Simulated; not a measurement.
# Ga4Cl3Te4, a composed functional: a self-consistent calculation at fixed positions

Program: an electronic-structure code (development build), plane waves with its own PAW datasets. The cell is a crystal's, with a point defect. It was generated, and needn't be a real material.

## Input

Lengths are in Å, energies in eV and positions fractional. Keys for the starting density, mixing and convergence are left out.

```yaml
crystal:
  lattice:
    - [5.789121, -0.036014, 0.158147]
    - [-0.089025, 14.317562, 0.021118]
    - [0.110313, 0.005959, 4.19057]
  atoms:
    - { symbol: Ga, position: [0.022678, 0.314014, 0.007334] }
    - { symbol: Ga, position: [0.964451, 0.685615, 0.964404] }
    - { symbol: Ga, position: [0.543972, 0.194518, 0.506675] }
    - { symbol: Ga, position: [0.462327, 0.818636, 0.513992] }
    - { symbol: Cl, position: [0.261738, 0.427847, 0.027831] }
    - { symbol: Cl, position: [0.732611, 0.57554, 0.94824] }
    - { symbol: Cl, position: [0.260768, 0.931989, 0.475564] }
    - { symbol: Te, position: [0.244641, 0.163461, 0.014779] }
    - { symbol: Te, position: [0.763637, 0.841345, 0.999329] }
    - { symbol: Te, position: [0.749238, 0.342342, 0.497693] }
    - { symbol: Te, position: [0.22046, 0.65941, 0.502105] }
kpoints:
  mp_grid: { grid: [3, 2, 4], shift: [0.0, 0.5, 0.0] }
magnetization:
  spin_polarized: false
scf:
  occupations: { method: fermi_dirac, width: 0.029 }
  lower_state_search: "off"
hamiltonian:
  pseudopotentials: { kind: paw }
  xc: { exchange: { slater: 0.33, rpw86: 0.67 }, correlation: lyp }
total_charge: 1
basis:
  ecutwfc: 420
```

## Result

- Free energy: -46060.5606 eV per cell, -4187.3237 eV per atom (its zero depends on the PAW datasets)
- Energy extrapolated to zero smearing: -46060.5549 eV per cell
- Valence electrons: 136
- k-points at the start of the run: 12
- Spin: not polarised

Electrons near each atom are the smooth valence density's integral over a sphere (radii in Å: Ga 1.40, Cl 1.28, Te 1.40). The spheres may overlap, only waves up to 11 Å⁻¹ are summed, and the values aren't ionic charges.

| Atom | Electrons |
|---|---|
| Ga 1 | 12.27 |
| Ga 2 | 12.48 |
| Ga 3 | 11.91 |
| Ga 4 | 12.28 |
| Cl 5 | 6.20 |
| Cl 6 | 6.27 |
| Cl 7 | 6.29 |
| Te 8 | 14.09 |
| Te 9 | 14.10 |
| Te 10 | 14.12 |
| Te 11 | 14.15 |

Long-wave Fourier components of the smooth valence density, as its integral over the cell times exp(-iG·r), in electrons:

| h k l | d, Å | Re | Im |
|---|---|---|---|
| 0 1 0 | 14.317 | -6.73 | 2.51 |
| 0 2 0 | 7.158 | -45.8 | 6.44 |
| 1 0 0 | 5.783 | 2.94 | -4.42 |
| 1 -1 0 | 5.385 | -15.1 | -7.89 |
| 1 1 0 | 5.338 | -18.4 | -2.90 |
| 0 3 0 | 4.772 | 0.07 | 8.62 |
| 1 -2 0 | 4.526 | 23.2 | -1.15 |
| 1 2 0 | 4.471 | -27.4 | -6.77 |
| 0 0 1 | 4.186 | 4.45 | 2.10 |
| 0 1 1 | 4.021 | -8.41 | -4.09 |
| 0 1 -1 | 4.014 | 1.49 | -0.14 |
| 1 -3 0 | 3.704 | 41.0 | 2.05 |
| 1 3 0 | 3.658 | 32.1 | -2.18 |
| 0 2 1 | 3.619 | 5.21 | -5.65 |

This state isn't known to be the ground state.
